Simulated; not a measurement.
# Se6Tl4Y2, r2SCAN: a self-consistent calculation at fixed positions

Program: an electronic-structure code (development build), plane waves with its own PAW datasets. The cell is a known structure type with other elements put in, then strained and with its atoms displaced. It was generated, and needn't be a real material.

## Input

Lengths are in Å, energies in eV and positions fractional. Keys for the starting density, mixing and convergence are left out.

```yaml
crystal:
  lattice:
    - [0.015746, 3.881573, -0.020965]
    - [12.075208, -1.893482, -0.069204]
    - [0.596458, 0.042396, -7.764135]
  atoms:
    - { symbol: Se, position: [0.07753, 0.173214, 0.987562] }
    - { symbol: Se, position: [0.909774, 0.827028, 0.012801] }
    - { symbol: Tl, position: [0.505625, 0.012141, 0.749605] }
    - { symbol: Tl, position: [0.487307, 0.986415, 0.251057] }
    - { symbol: Tl, position: [0.333907, 0.673527, 0.786805] }
    - { symbol: Tl, position: [0.665589, 0.328033, 0.209323] }
    - { symbol: "Y", position: [0.157685, 0.296133, 0.717447] }
    - { symbol: "Y", position: [0.836139, 0.6992, 0.278231] }
    - { symbol: Se, position: [0.087516, 0.177867, 0.467906] }
    - { symbol: Se, position: [0.901, 0.822614, 0.527801] }
    - { symbol: Se, position: [0.70901, 0.426121, 0.710473] }
    - { symbol: Se, position: [0.285385, 0.568054, 0.284733] }
kpoints:
  mp_grid: { grid: [5, 2, 3], shift: [0.0, 0.0, 0.5] }
magnetization:
  spin_polarized: false
scf:
  occupations: { method: fermi_dirac, width: 0.0287 }
  lower_state_search: "off"
hamiltonian:
  pseudopotentials: { kind: paw }
  xc: r2scan
basis:
  ecutwfc: 500
```

## Result

- Free energy: -86430.9895 eV per cell, -7202.5825 eV per atom (its zero depends on the PAW datasets)
- Energy extrapolated to zero smearing: -86430.9727 eV per cell
- Valence electrons: 170
- k-points at the start of the run: 16
- Spin: not polarised

Electrons near each atom are the smooth valence density's integral over a sphere (radii in Å: Se 1.40, Tl 1.40, Y 1.40). The spheres may overlap, only waves up to 11 Å⁻¹ are summed, and the values aren't ionic charges.

| Atom | Electrons |
|---|---|
| Se 1 | 15.04 |
| Se 2 | 15.05 |
| Tl 3 | 11.11 |
| Tl 4 | 11.11 |
| Tl 5 | 11.14 |
| Tl 6 | 11.14 |
| Y 7 | 9.32 |
| Y 8 | 9.28 |
| Se 9 | 15.02 |
| Se 10 | 15.01 |
| Se 11 | 15.24 |
| Se 12 | 15.24 |

Long-wave Fourier components of the smooth valence density, as its integral over the cell times exp(-iG·r), in electrons:

| h k l | d, Å | Re | Im |
|---|---|---|---|
| 0 1 0 | 12.041 | 6.91 | -0.47 |
| 0 0 1 | 7.760 | -4.66 | -0.51 |
| 0 1 1 | 6.784 | 14.8 | 0.73 |
| 0 1 -1 | 6.289 | -3.59 | -0.19 |
| 0 2 0 | 6.021 | -21.2 | 0.64 |
| 0 2 1 | 4.961 | -16.3 | -1.35 |
| 0 2 -1 | 4.576 | 9.50 | 0.56 |
| 0 3 0 | 4.014 | -10.6 | 0.31 |
| 0 0 2 | 3.880 | -19.3 | -0.75 |
| 1 0 0 | 3.836 | 18.0 | 1.25 |
| 1 -1 0 | 3.828 | 20.2 | 1.36 |
| 0 1 2 | 3.786 | 30.6 | 1.12 |
| 0 3 1 | 3.692 | 24.7 | 1.51 |
| 0 1 -2 | 3.606 | 39.3 | -0.96 |

This state isn't known to be the ground state.
